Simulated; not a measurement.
# Th2Cl8, r2SCAN with spin-orbit coupling: a self-consistent calculation at fixed positions

Program: an electronic-structure code (development build), plane waves with its own PAW datasets. The cell is a known structure type with other elements put in, then strained and with its atoms displaced. It was generated, and needn't be a real material.

## Input

Lengths are in Å, energies in eV and positions fractional. Keys for the starting density, mixing and convergence are left out.

```yaml
crystal:
  lattice:
    - [-4.345157, 4.318505, 3.798979]
    - [4.308465, -4.321198, 3.760629]
    - [4.30459, 4.280631, -3.802017]
  atoms:
    - { symbol: Th, position: [0.000892, 0.001063, 0.010758] }
    - { symbol: Th, position: [0.753065, 0.251932, 0.496946] }
    - { symbol: Cl, position: [0.190441, 0.909634, 0.272835] }
    - { symbol: Cl, position: [0.657661, 0.883304, 0.225314] }
    - { symbol: Cl, position: [0.623683, 0.896957, 0.711062] }
    - { symbol: Cl, position: [0.672219, 0.466054, 0.790832] }
    - { symbol: Cl, position: [0.543119, 0.32863, 0.211282] }
    - { symbol: Cl, position: [0.091785, 0.806287, 0.72116] }
    - { symbol: Cl, position: [0.111206, 0.330134, 0.77829] }
    - { symbol: Cl, position: [0.072399, 0.36301, 0.268072] }
kpoints:
  mp_grid: { grid: [3, 3, 3], shift: [0.0, 0.0, 0.5] }
magnetization:
  noncollinear: true
  spin_orbit: true
scf:
  occupations: { method: fermi_dirac, width: 0.1267 }
hamiltonian:
  pseudopotentials: { kind: paw_fr }
  xc: r2scan
basis:
  ecutwfc: 500
```

## Result

- Free energy: -35115.0661 eV per cell, -3511.5066 eV per atom (its zero depends on the PAW datasets)
- Energy extrapolated to zero smearing: -35115.0661 eV per cell
- Valence electrons: 80
- k-points at the start of the run: 14
- Spin: spinor wavefunctions, with every site's spin moment under 0.01 μB

Electrons near each atom are the smooth valence density's integral over a sphere (radii in Å: Th 1.40, Cl 1.28). The spheres may overlap, only waves up to 11 Å⁻¹ are summed, and the values aren't ionic charges.

| Atom | Electrons |
|---|---|
| Th 1 | 8.67 |
| Th 2 | 8.62 |
| Cl 3 | 6.37 |
| Cl 4 | 6.35 |
| Cl 5 | 6.30 |
| Cl 6 | 6.29 |
| Cl 7 | 6.32 |
| Cl 8 | 6.30 |
| Cl 9 | 6.33 |
| Cl 10 | 6.35 |

Long-wave Fourier components of the smooth valence density, as its integral over the cell times exp(-iG·r), in electrons:

| h k l | d, Å | Re | Im |
|---|---|---|---|
| 1 -1 0 | 6.114 | 0.19 | 0.23 |
| 0 0 1 | 6.057 | 0.88 | -0.84 |
| 1 0 -1 | 5.709 | 9.11 | -9.13 |
| 0 1 -1 | 5.680 | 9.79 | 9.51 |
| 1 0 0 | 5.675 | 9.37 | 8.94 |
| 0 1 0 | 5.654 | 8.95 | -8.08 |
| 1 -1 -1 | 4.306 | 14.3 | -1.55 |
| 1 -1 1 | 4.299 | 14.1 | -0.49 |
| 1 1 -1 | 3.780 | -1.16 | 0.69 |
| 2 -1 -1 | 3.453 | 1.16 | 0.55 |
| 2 -1 0 | 3.444 | -1.33 | 0.10 |
| 1 -2 1 | 3.434 | -0.75 | -0.84 |
| 1 0 -2 | 3.433 | 1.08 | 1.42 |
| 1 -2 0 | 3.430 | -0.41 | 0.16 |

This state isn't known to be the ground state.
